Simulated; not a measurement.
# LuK2B2O6, r2SCAN: a self-consistent calculation at fixed positions

Program: an electronic-structure code (development build), plane waves with its own PAW datasets. The cell is a known structure type with other elements put in, at an estimated volume, with no exact symmetry. It was generated, and needn't be a real material.

## Input

Lengths are in Å, energies in eV and positions fractional. Keys for the starting density, mixing and convergence are left out.

```yaml
crystal:
  lattice:
    - [2.55584416, 4.74024274, -0.012288]
    - [-2.73281097, 4.84241446, 0.00594011]
    - [0.03884098, -3.19826976, 6.07414447]
  atoms:
    - { symbol: Lu, position: [0.998827, 0.000837, 0.001148] }
    - { symbol: K, position: [0.213436, 0.208556, 0.628424] }
    - { symbol: K, position: [0.794342, 0.789813, 0.371303] }
    - { symbol: B, position: [0.406569, 0.404424, 0.211766] }
    - { symbol: B, position: [0.600151, 0.590804, 0.791086] }
    - { symbol: O, position: [0.249877, 0.249096, 0.209413] }
    - { symbol: O, position: [0.699881, 0.259582, 0.212005] }
    - { symbol: O, position: [0.260995, 0.705413, 0.214017] }
    - { symbol: O, position: [0.294797, 0.744428, 0.782491] }
    - { symbol: O, position: [0.747995, 0.747385, 0.788152] }
    - { symbol: O, position: [0.741921, 0.294523, 0.787423] }
kpoints:
  mp_grid: { grid: [4, 4, 3], shift: [0.5, 0.0, 0.5] }
magnetization:
  spin_polarized: false
scf:
  occupations: { method: gaussian, width: 0.1089 }
  lower_state_search: "off"
hamiltonian:
  pseudopotentials: { kind: paw }
  xc: r2scan
basis:
  ecutwfc: 500
```

## Result

- Free energy: -21566.0369 eV per cell, -1960.5488 eV per atom (its zero depends on the PAW datasets)
- Energy extrapolated to zero smearing: -21566.0168 eV per cell
- Valence electrons: 85
- k-points at the start of the run: 24
- Spin: not polarised

Electrons near each atom are the smooth valence density's integral over a sphere (radii in Å: Lu 1.40, K 1.40, B 1.15, O 0.95). The spheres may overlap, only waves up to 11 Å⁻¹ are summed, and the values aren't ionic charges.

| Atom | Electrons |
|---|---|
| Lu 1 | 23.26 |
| K 2 | 7.84 |
| K 3 | 7.84 |
| B 4 | 4.92 |
| B 5 | 4.89 |
| O 6 | 5.78 |
| O 7 | 5.91 |
| O 8 | 5.83 |
| O 9 | 5.86 |
| O 10 | 5.79 |
| O 11 | 5.86 |

Long-wave Fourier components of the smooth valence density, as its integral over the cell times exp(-iG·r), in electrons:

| h k l | d, Å | Re | Im |
|---|---|---|---|
| 0 0 1 | 6.072 | 20.9 | -0.13 |
| 1 1 -1 | 4.633 | 18.1 | 0.09 |
| 0 1 0 | 4.560 | 17.3 | -0.13 |
| 1 0 0 | 4.413 | 16.9 | 0.07 |
| 1 1 0 | 4.236 | 20.2 | 0.01 |
| 0 1 -1 | 4.170 | 19.9 | -0.31 |
| 1 0 -1 | 4.085 | 19.8 | 0.50 |
| 1 1 -2 | 3.303 | 11.5 | 0.47 |
| 0 1 1 | 3.280 | 11.5 | -0.47 |
| 1 0 1 | 3.210 | 11.3 | 0.21 |
| 0 0 2 | 3.036 | -9.78 | -0.56 |
| 1 1 1 | 2.897 | 34.2 | -0.30 |
| 0 1 -2 | 2.873 | 35.0 | 0.04 |
| 1 0 -2 | 2.854 | 35.4 | 0.08 |

This state isn't known to be the ground state.
